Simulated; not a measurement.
# Sn8Nb4, r2SCAN: a self-consistent calculation at fixed positions

Program: an electronic-structure code (development build), plane waves with its own PAW datasets. The cell is strained, with displaced atoms. It was generated, and needn't be a real material.

## Input

Lengths are in Å, energies in eV and positions fractional. Keys for the starting density, mixing and convergence are left out.

```yaml
crystal:
  lattice:
    - [0.039137, 5.63034, 0.02494]
    - [-0.039736, -2.772937, 9.534683]
    - [4.909146, 2.849334, 0.002074]
  atoms:
    - { symbol: Sn, position: [0.439544, 0.844309, 0.986163] }
    - { symbol: Sn, position: [0.587398, 0.168204, 0.999781] }
    - { symbol: Sn, position: [0.828883, 0.657734, 0.493216] }
    - { symbol: Sn, position: [0.666659, 0.33535, 0.504666] }
    - { symbol: Sn, position: [0.846119, 0.999979, 0.318345] }
    - { symbol: Sn, position: [0.169108, 0.00193, 0.674863] }
    - { symbol: Sn, position: [0.414256, 0.494669, 0.16003] }
    - { symbol: Sn, position: [0.083921, 0.501289, 0.82046] }
    - { symbol: Nb, position: [0.134117, 0.258762, 0.001903] }
    - { symbol: Nb, position: [0.882069, 0.747521, 0.994061] }
    - { symbol: Nb, position: [0.115762, 0.257638, 0.490178] }
    - { symbol: Nb, position: [0.357142, 0.749794, 0.487005] }
kpoints:
  mp_grid: { grid: [4, 2, 4], shift: [0.0, 0.5, 0.0] }
magnetization:
  spin_polarized: false
scf:
  occupations: { method: fermi_dirac }
  lower_state_search: "off"
hamiltonian:
  pseudopotentials: { kind: paw }
  xc: r2scan
basis:
  ecutwfc: 500
```

## Result

- Free energy: -66564.4656 eV per cell, -5547.0388 eV per atom (its zero depends on the PAW datasets)
- Energy extrapolated to zero smearing: -66564.3377 eV per cell
- Valence electrons: 164
- k-points at the start of the run: 16
- Spin: not polarised

Electrons near each atom are the smooth valence density's integral over a sphere (radii in Å: Sn 1.40, Nb 1.40). The spheres may overlap, only waves up to 11 Å⁻¹ are summed, and the values aren't ionic charges.

| Atom | Electrons |
|---|---|
| Sn 1 | 12.30 |
| Sn 2 | 12.33 |
| Sn 3 | 12.32 |
| Sn 4 | 12.36 |
| Sn 5 | 12.31 |
| Sn 6 | 12.32 |
| Sn 7 | 12.38 |
| Sn 8 | 12.38 |
| Nb 9 | 11.48 |
| Nb 10 | 11.43 |
| Nb 11 | 11.47 |
| Nb 12 | 11.42 |

Long-wave Fourier components of the smooth valence density, as its integral over the cell times exp(-iG·r), in electrons:

| h k l | d, Å | Re | Im |
|---|---|---|---|
| 0 1 0 | 9.547 | -1.57 | -1.31 |
| 0 0 1 | 4.889 | 1.06 | 0.11 |
| 0 2 0 | 4.773 | -14.9 | 2.36 |
| 1 0 1 | 4.761 | 3.41 | 5.83 |
| 1 -1 1 | 4.748 | 9.44 | -6.70 |
| 1 0 0 | 4.712 | 6.83 | -5.84 |
| 1 -1 0 | 4.689 | 4.90 | 5.24 |
| 0 1 -1 | 4.359 | 3.33 | -0.12 |
| 0 1 1 | 4.344 | 2.01 | -0.49 |
| 1 1 1 | 3.897 | -4.19 | 3.91 |
| 1 -2 1 | 3.877 | -1.24 | -1.70 |
| 1 1 0 | 3.876 | -3.64 | -1.61 |
| 1 -2 0 | 3.839 | -4.14 | 3.38 |
| 0 2 -1 | 3.423 | 1.08 | 0.15 |

This state isn't known to be the ground state.
